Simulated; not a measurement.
# Ir2O4Br, r2SCAN: a self-consistent calculation at fixed positions

Program: an electronic-structure code (development build), plane waves with its own PAW datasets. The cell is a crystal's, with a point defect. It was generated, and needn't be a real material.

## Input

Lengths are in Å, energies in eV and positions fractional. Keys for the starting density, mixing and convergence are left out.

```yaml
crystal:
  lattice:
    - [5.279071, -0.103492, 0.018772]
    - [-0.103492, 5.49074, 0.053364]
    - [0.013126, 0.037316, 3.719187]
  atoms:
    - { symbol: Ir, position: [0.990256, 0.963934, 0.981569] }
    - { symbol: Ir, position: [0.514559, 0.50229, 0.490017] }
    - { symbol: O, position: [0.316124, 0.295715, 0.992024] }
    - { symbol: O, position: [0.191027, 0.797403, 0.545674] }
    - { symbol: O, position: [0.669025, 0.633592, 0.000607] }
    - { symbol: O, position: [0.832309, 0.18438, 0.47829] }
    - { symbol: Br, position: [0.963121, 0.491885, 0.012789] }
kpoints:
  mp_grid: { grid: [4, 4, 5], shift: [0.0, 0.0, 0.0] }
magnetization:
  spin_polarized: false
scf:
  occupations: { method: fermi_dirac }
  lower_state_search: "off"
hamiltonian:
  pseudopotentials: { kind: paw }
  xc: r2scan
basis:
  ecutwfc: 500
```

## Result

- Free energy: -28948.4124 eV per cell, -4135.4875 eV per atom (its zero depends on the PAW datasets)
- Energy extrapolated to zero smearing: -28948.3167 eV per cell
- Valence electrons: 65
- k-points at the start of the run: 42
- Spin: not polarised

Electrons near each atom are the smooth valence density's integral over a sphere (radii in Å: Ir 1.40, O 0.95, Br 1.40). The spheres may overlap, only waves up to 11 Å⁻¹ are summed, and the values aren't ionic charges.

| Atom | Electrons |
|---|---|
| Ir 1 | 15.35 |
| Ir 2 | 15.44 |
| O 3 | 5.43 |
| O 4 | 5.42 |
| O 5 | 5.71 |
| O 6 | 5.40 |
| Br 7 | 6.56 |

Long-wave Fourier components of the smooth valence density, as its integral over the cell times exp(-iG·r), in electrons:

| h k l | d, Å | Re | Im |
|---|---|---|---|
| 0 1 0 | 5.487 | -6.79 | 2.08 |
| 1 0 0 | 5.276 | 4.76 | 2.61 |
| 1 -1 0 | 3.878 | 22.6 | -4.43 |
| 1 1 0 | 3.732 | 23.6 | -0.49 |
| 0 0 1 | 3.719 | 3.55 | 1.27 |
| 0 1 1 | 3.107 | 8.14 | 3.05 |
| 1 0 1 | 3.050 | 16.8 | 1.90 |
| 0 1 -1 | 3.050 | 11.5 | -1.08 |
| 1 0 -1 | 3.029 | 12.8 | -1.38 |
| 0 2 0 | 2.743 | 9.21 | 1.34 |
| 1 -1 -1 | 2.696 | 9.85 | -3.57 |
| 1 -1 1 | 2.673 | 12.3 | -3.13 |
| 1 1 1 | 2.659 | -15.0 | 2.85 |
| 2 0 0 | 2.638 | 9.26 | 0.70 |

This state isn't known to be the ground state.
